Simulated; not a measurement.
# Sb2TeSe2, PBE: a self-consistent calculation at fixed positions

Program: an electronic-structure code (development build), plane waves with its own PAW datasets. The cell is a slab in vacuum. It was generated, and needn't be a real material.

## Input

Lengths are in Å, energies in eV and positions fractional. Keys for the starting density, mixing and convergence are left out.

```yaml
crystal:
  lattice:
    - [7.23643, 0.0, 0.0]
    - [-2.237628, 9.842247, 0.0]
    - [0.0, 0.0, 15.091537]
  atoms:
    - { symbol: Sb, position: [0.625649, 0.187627, 0.0704] }
    - { symbol: Sb, position: [0.842436, 0.768092, 0.071084] }
    - { symbol: Te, position: [0.444094, 0.595849, 0.076498] }
    - { symbol: Se, position: [0.022473, 0.328009, 0.083431] }
    - { symbol: Se, position: [0.268834, 0.971945, 0.059691] }
kpoints:
  mp_grid: { grid: [3, 2, 1], shift: [0.0, 0.5, 0.0] }
magnetization:
  spin_polarized: false
scf:
  occupations: { method: fermi_dirac }
  lower_state_search: "off"
hamiltonian:
  pseudopotentials: { kind: paw }
  xc: pbe
basis:
  ecutwfc: 420
```

## Result

- Free energy: -30881.2221 eV per cell, -6176.2444 eV per atom (its zero depends on the PAW datasets)
- Energy extrapolated to zero smearing: -30881.1089 eV per cell
- Valence electrons: 78
- k-points at the start of the run: 3
- Spin: not polarised

Electrons near each atom are the smooth valence density's integral over a sphere (radii in Å: Sb 1.40, Te 1.40, Se 1.40). The spheres may overlap, only waves up to 11 Å⁻¹ are summed, and the values aren't ionic charges.

| Atom | Electrons |
|---|---|
| Sb 1 | 12.70 |
| Sb 2 | 12.72 |
| Te 3 | 13.84 |
| Se 4 | 14.60 |
| Se 5 | 14.61 |

Long-wave Fourier components of the smooth valence density, as the integral over the cell of the density times exp(-iG·r), in electrons:

| h k l | d, Å | Re | Im |
|---|---|---|---|
| 0 0 1 | 15.091 | 68.4 | -33.4 |
| 0 1 0 | 9.842 | 2.42 | -1.39 |
| 0 1 1 | 8.244 | 1.65 | -0.06 |
| 0 1 -1 | 8.244 | 4.46 | -1.69 |
| 0 0 2 | 7.546 | 43.5 | -55.8 |
| 1 0 0 | 7.056 | -2.52 | -1.38 |
| 1 -1 0 | 6.452 | -1.55 | 0.43 |
| 1 0 1 | 6.392 | -2.51 | -1.25 |
| 1 0 -1 | 6.392 | -2.57 | -1.82 |
| 0 1 2 | 5.988 | 2.33 | 1.02 |
| 0 1 -2 | 5.988 | 6.63 | -0.15 |
| 1 -1 1 | 5.933 | 0.85 | -0.23 |
| 1 -1 -1 | 5.933 | -3.85 | -1.15 |
| 1 1 0 | 5.213 | 0.62 | -9.94 |

This state isn't known to be the ground state.
